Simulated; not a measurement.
# Ho2Ag2Sn2, PBE: a self-consistent calculation at fixed positions

Program: an electronic-structure code (development build), plane waves with its own PAW datasets. The cell matches entry 7209338 of the Crystallography Open Database, at 1.043 times its volume per atom.

## Input

Lengths are in Å, energies in eV and positions fractional. Keys for the starting density, mixing and convergence are left out.

```yaml
crystal:
  lattice:
    - [4.73808383, 0.0, 0.0]
    - [-2.36904191, 4.10330026, 0.0]
    - [0.0, 0.0, 7.42049644]
  atoms:
    - { symbol: Ho, position: [0.0, 0.0, 0.0] }
    - { symbol: Ho, position: [0.0, 0.0, 0.5] }
    - { symbol: Ag, position: [0.3333, 0.6667, 0.6907] }
    - { symbol: Ag, position: [0.6666, 0.3333, 0.1907] }
    - { symbol: Sn, position: [0.3333, 0.6667, 0.2802] }
    - { symbol: Sn, position: [0.6666, 0.3333, 0.7802] }
kpoints:
  mp_grid: { grid: [5, 5, 3], shift: [0.0, 0.0, 0.0] }
magnetization:
  spin_polarized: true
scf:
  occupations: { method: fermi_dirac }
hamiltonian:
  pseudopotentials: { kind: paw }
  xc: pbe
basis:
  ecutwfc: 420
```

## Result

- Free energy: -49871.6001 eV per cell, -8311.9334 eV per atom (its zero depends on the PAW datasets)
- Energy extrapolated to zero smearing: -49871.4797 eV per cell
- Valence electrons: 108
- k-points at the start of the run: 24
- Spin: collinear
- Total spin moment of the cell: about 7.3 μB

Electrons near each atom are the smooth valence density's integral over a sphere (radii in Å: Ho 1.40, Ag 1.40, Sn 1.40). The spheres may overlap, only waves up to 11 Å⁻¹ are summed, and the values aren't ionic charges. The spin moments are the program's own, from other spheres that don't overlap.

| Atom | Electrons | Spin moment, μB |
|---|---|---|
| Ho 1 | 18.84 | 3.58 |
| Ho 2 | 18.84 | 3.58 |
| Ag 3 | 18.17 | 0.00 |
| Ag 4 | 18.17 | 0.00 |
| Sn 5 | 12.37 | 0.00 |
| Sn 6 | 12.37 | 0.00 |

Long-wave Fourier components of the smooth valence density, as its integral over the cell times exp(-iG·r), in electrons:

| h k l | d, Å | Re | Im |
|---|---|---|---|
| 1 0 0 | 4.103 | 6.78 | -0.01 |
| 1 -1 0 | 4.103 | 6.78 | -0.01 |
| 0 1 0 | 4.103 | 6.79 | 0.00 |
| 0 0 2 | 3.710 | -8.39 | -12.4 |
| 1 0 1 | 3.591 | 6.82 | 12.0 |
| 1 0 -1 | 3.591 | -6.83 | 12.0 |
| 1 -1 1 | 3.591 | -6.82 | -12.0 |
| 1 -1 -1 | 3.591 | 6.83 | -12.0 |
| 0 1 1 | 3.591 | -6.83 | -12.0 |
| 0 1 -1 | 3.591 | 6.83 | -12.0 |
| 1 0 2 | 2.752 | 41.0 | 5.18 |
| 1 0 -2 | 2.752 | 41.0 | -5.17 |
| 1 -1 2 | 2.752 | 41.0 | 5.18 |
| 1 -1 -2 | 2.752 | 41.0 | -5.17 |

This state isn't known to be the ground state. An open f shell has many self-consistent states, and a run often ends in a higher one.
